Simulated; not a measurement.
# SnMn3N, PBE: a self-consistent calculation at fixed positions

Program: an electronic-structure code (development build), plane waves with its own PAW datasets. The cell is strained, with displaced atoms. It was generated, and needn't be a real material.

## Input

Lengths are in Å, energies in eV and positions fractional. Keys for the starting density, mixing and convergence are left out.

```yaml
crystal:
  lattice:
    - [4.047052, 0.015173, -0.032632]
    - [0.015173, 4.093237, 0.012957]
    - [-0.032632, 0.012957, 3.994692]
  atoms:
    - { symbol: Sn, position: [0.048599, 0.023056, 0.006543] }
    - { symbol: Mn, position: [0.978397, 0.528894, 0.583755], spin: 4.5, spin_axis: [1.0, 0.0, 0.0] }
    - { symbol: Mn, position: [0.519191, 0.005597, 0.462933], spin: 4.5, spin_axis: [-0.5, 0.86602, 0.0] }
    - { symbol: Mn, position: [0.480634, 0.454631, 0.011956], spin: 4.5, spin_axis: [-0.49999, -0.86603, 0.0] }
    - { symbol: "N", position: [0.443299, 0.533782, 0.557062] }
kpoints:
  mp_grid: { grid: [5, 5, 5], shift: [0.0, 0.5, 0.0] }
magnetization:
  noncollinear: true
  spin_orbit: false
scf:
  occupations: { method: fermi_dirac }
hamiltonian:
  pseudopotentials: { kind: paw }
  xc: pbe
basis:
  ecutwfc: 420
```

## Result

- Free energy: -18104.6192 eV per cell, -3620.9238 eV per atom (its zero depends on the PAW datasets)
- Energy extrapolated to zero smearing: -18104.5533 eV per cell
- Valence electrons: 64
- k-points at the start of the run: 63
- Spin: spinor wavefunctions
- Total spin moment of the cell: about (-1.7, 0.1, 0.0) μB

Electrons near each atom are the smooth valence density's integral over a sphere (radii in Å: Sn 1.40, Mn 1.40, N 1.02). The spheres may overlap, only waves up to 11 Å⁻¹ are summed, and the values aren't ionic charges. The spin moments are the program's own, under a smooth weight round each atom that overlaps its neighbours', so an atom can show some of a neighbour's spin and they needn't add up to the total.

| Atom | Electrons | Spin moment (x, y, z), μB |
|---|---|---|
| Sn 1 | 12.54 | 0.00, 0.00, 0.00 |
| Mn 2 | 14.85 | 2.43, -0.21, 0.00 |
| Mn 3 | 14.67 | -2.15, 1.48, 0.00 |
| Mn 4 | 14.99 | -1.89, -1.20, 0.00 |
| N 5 | 5.04 | -0.06, -0.04, 0.00 |

Long-wave Fourier components of the smooth valence density, as its integral over the cell times exp(-iG·r), in electrons:

| h k l | d, Å | Re | Im |
|---|---|---|---|
| 0 1 0 | 4.093 | -5.29 | -2.29 |
| 1 0 0 | 4.047 | -6.09 | -2.82 |
| 0 0 1 | 3.994 | -3.71 | 3.35 |
| 1 1 0 | 2.889 | -0.59 | 3.16 |
| 0 1 1 | 2.868 | -1.78 | -14.0 |
| 1 -1 0 | 2.867 | 0.73 | -3.45 |
| 1 0 -1 | 2.866 | 1.58 | -11.7 |
| 0 1 -1 | 2.849 | 1.27 | 2.21 |
| 1 0 1 | 2.820 | 1.11 | 1.89 |
| 1 1 -1 | 2.349 | 27.0 | 0.95 |
| 1 -1 -1 | 2.347 | 27.5 | 0.07 |
| 1 1 1 | 2.333 | 27.0 | -3.57 |
| 1 -1 1 | 2.312 | 28.8 | -4.35 |
| 0 2 0 | 2.046 | 28.3 | -1.55 |

This state isn't known to be the ground state.
